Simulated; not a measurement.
# Ir4Mo4Sb2, r2SCAN: a self-consistent calculation at fixed positions

Program: an electronic-structure code (development build), plane waves with its own PAW datasets. The cell is a known structure type with other elements put in, then strained and with its atoms displaced. It was generated, and needn't be a real material.

## Input

Lengths are in Å, energies in eV and positions fractional. Keys for the starting density, mixing and convergence are left out.

```yaml
crystal:
  lattice:
    - [6.283551, 0.070383, 0.062405]
    - [0.03441, 3.048424, 0.001759]
    - [-2.318188, -0.021952, 8.623609]
  atoms:
    - { symbol: Ir, position: [0.282178, 0.255986, 0.986901] }
    - { symbol: Ir, position: [0.715028, 0.734302, 0.014095] }
    - { symbol: Mo, position: [0.661143, 0.253377, 0.479854] }
    - { symbol: Mo, position: [0.332159, 0.738935, 0.519673] }
    - { symbol: Sb, position: [0.993582, 0.253497, 0.338135] }
    - { symbol: Sb, position: [0.012539, 0.758509, 0.66133] }
    - { symbol: Ir, position: [0.533419, 0.254008, 0.696116] }
    - { symbol: Ir, position: [0.477847, 0.755426, 0.310091] }
    - { symbol: Mo, position: [0.90101, 0.247629, 0.89422] }
    - { symbol: Mo, position: [0.102105, 0.755923, 0.112968] }
kpoints:
  mp_grid: { grid: [3, 6, 2], shift: [0.5, 0.5, 0.5] }
magnetization:
  spin_polarized: false
scf:
  occupations: { method: fermi_dirac }
  lower_state_search: "off"
hamiltonian:
  pseudopotentials: { kind: paw }
  xc: r2scan
basis:
  ecutwfc: 500
```

## Result

- Free energy: -80651.8168 eV per cell, -8065.1817 eV per atom (its zero depends on the PAW datasets)
- Energy extrapolated to zero smearing: -80651.6807 eV per cell
- Valence electrons: 154
- k-points at the start of the run: 18
- Spin: not polarised

Electrons near each atom are the smooth valence density's integral over a sphere (radii in Å: Ir 1.40, Mo 1.40, Sb 1.40). The spheres may overlap, only waves up to 11 Å⁻¹ are summed, and the values aren't ionic charges.

| Atom | Electrons |
|---|---|
| Ir 1 | 16.39 |
| Ir 2 | 16.38 |
| Mo 3 | 13.81 |
| Mo 4 | 13.66 |
| Sb 5 | 13.44 |
| Sb 6 | 13.41 |
| Ir 7 | 16.63 |
| Ir 8 | 16.75 |
| Mo 9 | 13.68 |
| Mo 10 | 13.63 |

Long-wave Fourier components of the smooth valence density, as its integral over the cell times exp(-iG·r), in electrons:

| h k l | d, Å | Re | Im |
|---|---|---|---|
| 0 0 1 | 8.646 | 0.19 | -0.40 |
| 1 0 0 | 6.083 | -2.48 | 0.03 |
| 1 0 -1 | 5.689 | 24.4 | 0.47 |
| 1 0 1 | 4.476 | 8.88 | 0.02 |
| 0 0 2 | 4.323 | 20.1 | 0.43 |
| 1 0 -2 | 4.032 | 6.98 | 0.51 |
| 1 0 2 | 3.170 | -10.6 | -1.11 |
| 2 0 -1 | 3.124 | -20.3 | 1.19 |
| 0 1 0 | 3.048 | -1.31 | -0.08 |
| 2 0 0 | 3.042 | 15.5 | -2.77 |
| 1 0 -3 | 2.900 | -5.32 | -0.83 |
| 0 0 3 | 2.882 | 31.9 | -0.69 |
| 0 1 1 | 2.875 | 11.9 | -0.69 |
| 0 1 -1 | 2.874 | -12.9 | -0.52 |

This state isn't known to be the ground state.
